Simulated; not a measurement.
# Mg4Te8, PBE: a self-consistent calculation at fixed positions

Program: an electronic-structure code (development build), plane waves with its own PAW datasets. The cell is strained, with displaced atoms. It was generated, and needn't be a real material.

## Input

Lengths are in Å, energies in eV and positions fractional. Keys for the starting density, mixing and convergence are left out.

```yaml
crystal:
  lattice:
    - [7.059622, -0.001846, -0.015318]
    - [-0.001846, 7.105707, 0.004437]
    - [-0.015318, 0.004437, 7.098128]
  atoms:
    - { symbol: Mg, position: [0.983505, 0.988867, 0.997954] }
    - { symbol: Mg, position: [0.498303, 0.984629, 0.506856] }
    - { symbol: Mg, position: [0.494811, 0.502363, 0.971951] }
    - { symbol: Mg, position: [0.994426, 0.510633, 0.525846] }
    - { symbol: Te, position: [0.402163, 0.394616, 0.391943] }
    - { symbol: Te, position: [0.111814, 0.586921, 0.880668] }
    - { symbol: Te, position: [0.890513, 0.10017, 0.614725] }
    - { symbol: Te, position: [0.590241, 0.875746, 0.11086] }
    - { symbol: Te, position: [0.602574, 0.608606, 0.609126] }
    - { symbol: Te, position: [0.864129, 0.403011, 0.115875] }
    - { symbol: Te, position: [0.12529, 0.878244, 0.39569] }
    - { symbol: Te, position: [0.394324, 0.074892, 0.886908] }
kpoints:
  mp_grid: { grid: [3, 3, 3], shift: [0.0, 0.0, 0.5] }
magnetization:
  spin_polarized: false
scf:
  occupations: { method: fermi_dirac }
  lower_state_search: "off"
hamiltonian:
  pseudopotentials: { kind: paw }
  xc: pbe
basis:
  ecutwfc: 420
```

## Result

- Free energy: -63540.8462 eV per cell, -5295.0705 eV per atom (its zero depends on the PAW datasets)
- Energy extrapolated to zero smearing: -63540.8452 eV per cell
- Valence electrons: 168
- k-points at the start of the run: 14
- Spin: not polarised

Electrons near each atom are the smooth valence density's integral over a sphere (radii in Å: Mg 1.40, Te 1.40). The spheres may overlap, only waves up to 11 Å⁻¹ are summed, and the values aren't ionic charges.

| Atom | Electrons |
|---|---|
| Mg 1 | 8.74 |
| Mg 2 | 8.88 |
| Mg 3 | 8.89 |
| Mg 4 | 8.86 |
| Te 5 | 14.17 |
| Te 6 | 14.18 |
| Te 7 | 14.12 |
| Te 8 | 14.23 |
| Te 9 | 14.24 |
| Te 10 | 14.10 |
| Te 11 | 14.12 |
| Te 12 | 14.23 |

Long-wave Fourier components of the smooth valence density, as its integral over the cell times exp(-iG·r), in electrons:

| h k l | d, Å | Re | Im |
|---|---|---|---|
| 0 1 0 | 7.106 | -1.59 | 6.78 |
| 0 0 1 | 7.098 | -1.33 | 4.77 |
| 1 0 0 | 7.060 | -5.04 | 0.56 |
| 0 1 1 | 5.025 | 0.55 | -0.18 |
| 0 1 -1 | 5.019 | -0.10 | -0.29 |
| 1 0 -1 | 5.016 | -2.10 | -0.43 |
| 1 -1 0 | 5.009 | -4.28 | -0.20 |
| 1 1 0 | 5.007 | 1.79 | -4.52 |
| 1 0 1 | 4.995 | 0.39 | 3.91 |
| 1 -1 -1 | 4.100 | -7.54 | 1.69 |
| 1 1 -1 | 4.096 | -10.6 | -0.57 |
| 1 1 1 | 4.087 | -14.3 | -4.07 |
| 1 -1 1 | 4.085 | -15.6 | 1.37 |
| 0 2 0 | 3.553 | 53.5 | 4.25 |

This state isn't known to be the ground state.
